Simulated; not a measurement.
# Zr4Pd8, r2SCAN: a self-consistent calculation at fixed positions

Program: an electronic-structure code (development build), plane waves with its own PAW datasets. The cell is a known structure type with other elements put in, at an estimated volume. It was generated, and needn't be a real material.

## Input

Lengths are in Å, energies in eV and positions fractional. Keys for the starting density, mixing and convergence are left out.

```yaml
crystal:
  lattice:
    - [5.28853542, 0.0, 0.0]
    - [-2.64426771, 4.58000627, 0.0]
    - [0.0, 0.0, 8.63797466]
  atoms:
    - { symbol: Zr, position: [0.3333, 0.6667, 0.058] }
    - { symbol: Zr, position: [0.6666, 0.3333, 0.558] }
    - { symbol: Zr, position: [0.3333, 0.6667, 0.442] }
    - { symbol: Zr, position: [0.6667, 0.3334, 0.942] }
    - { symbol: Pd, position: [0.833, 0.666, 0.25] }
    - { symbol: Pd, position: [0.167, 0.833, 0.75] }
    - { symbol: Pd, position: [0.334, 0.167, 0.25] }
    - { symbol: Pd, position: [0.167, 0.334, 0.75] }
    - { symbol: Pd, position: [0.833, 0.167, 0.25] }
    - { symbol: Pd, position: [0.666, 0.833, 0.75] }
    - { symbol: Pd, position: [0.0, 0.0, 0.0] }
    - { symbol: Pd, position: [0.0, 0.0, 0.5] }
kpoints:
  mp_grid: { grid: [4, 4, 2], shift: [0.0, 0.0, 0.5] }
magnetization:
  spin_polarized: false
scf:
  occupations: { method: fermi_dirac, width: 0.0222 }
  lower_state_search: "off"
hamiltonian:
  pseudopotentials: { kind: paw }
  xc: r2scan
basis:
  ecutwfc: 500
```

## Result

- Free energy: -72671.9640 eV per cell, -6055.9970 eV per atom (its zero depends on the PAW datasets)
- Energy extrapolated to zero smearing: -72671.9527 eV per cell
- Valence electrons: 192
- k-points at the start of the run: 10
- Spin: not polarised

Electrons near each atom are the smooth valence density's integral over a sphere (radii in Å: Zr 1.40, Pd 1.40). The spheres may overlap, only waves up to 11 Å⁻¹ are summed, and the values aren't ionic charges.

| Atom | Electrons |
|---|---|
| Zr 1 | 9.81 |
| Zr 2 | 9.81 |
| Zr 3 | 9.81 |
| Zr 4 | 9.81 |
| Pd 5 | 17.50 |
| Pd 6 | 17.50 |
| Pd 7 | 17.50 |
| Pd 8 | 17.50 |
| Pd 9 | 17.50 |
| Pd 10 | 17.50 |
| Pd 11 | 17.51 |
| Pd 12 | 17.51 |

Long-wave Fourier components of the smooth valence density, as the integral over the cell of the density times exp(-iG·r), in electrons:

| h k l | d, Å | Re | Im |
|---|---|---|---|
| 0 1 0 | 4.580 | 27.2 | 0.00 |
| 1 0 0 | 4.580 | 27.2 | 0.00 |
| 1 -1 0 | 4.580 | 27.2 | -0.01 |
| 0 0 2 | 4.319 | -33.4 | 0.00 |
| 0 1 1 | 4.046 | -15.0 | 0.00 |
| 0 1 -1 | 4.046 | 14.9 | 0.00 |
| 1 0 1 | 4.046 | 15.0 | 0.00 |
| 1 0 -1 | 4.046 | -14.9 | 0.00 |
| 1 -1 1 | 4.046 | -14.9 | 0.00 |
| 1 -1 -1 | 4.046 | 14.9 | 0.00 |
| 0 1 2 | 3.142 | 3.14 | 0.00 |
| 0 1 -2 | 3.142 | 3.15 | 0.00 |
| 1 0 2 | 3.142 | 3.14 | 0.00 |
| 1 0 -2 | 3.142 | 3.15 | 0.00 |

This state isn't known to be the ground state.
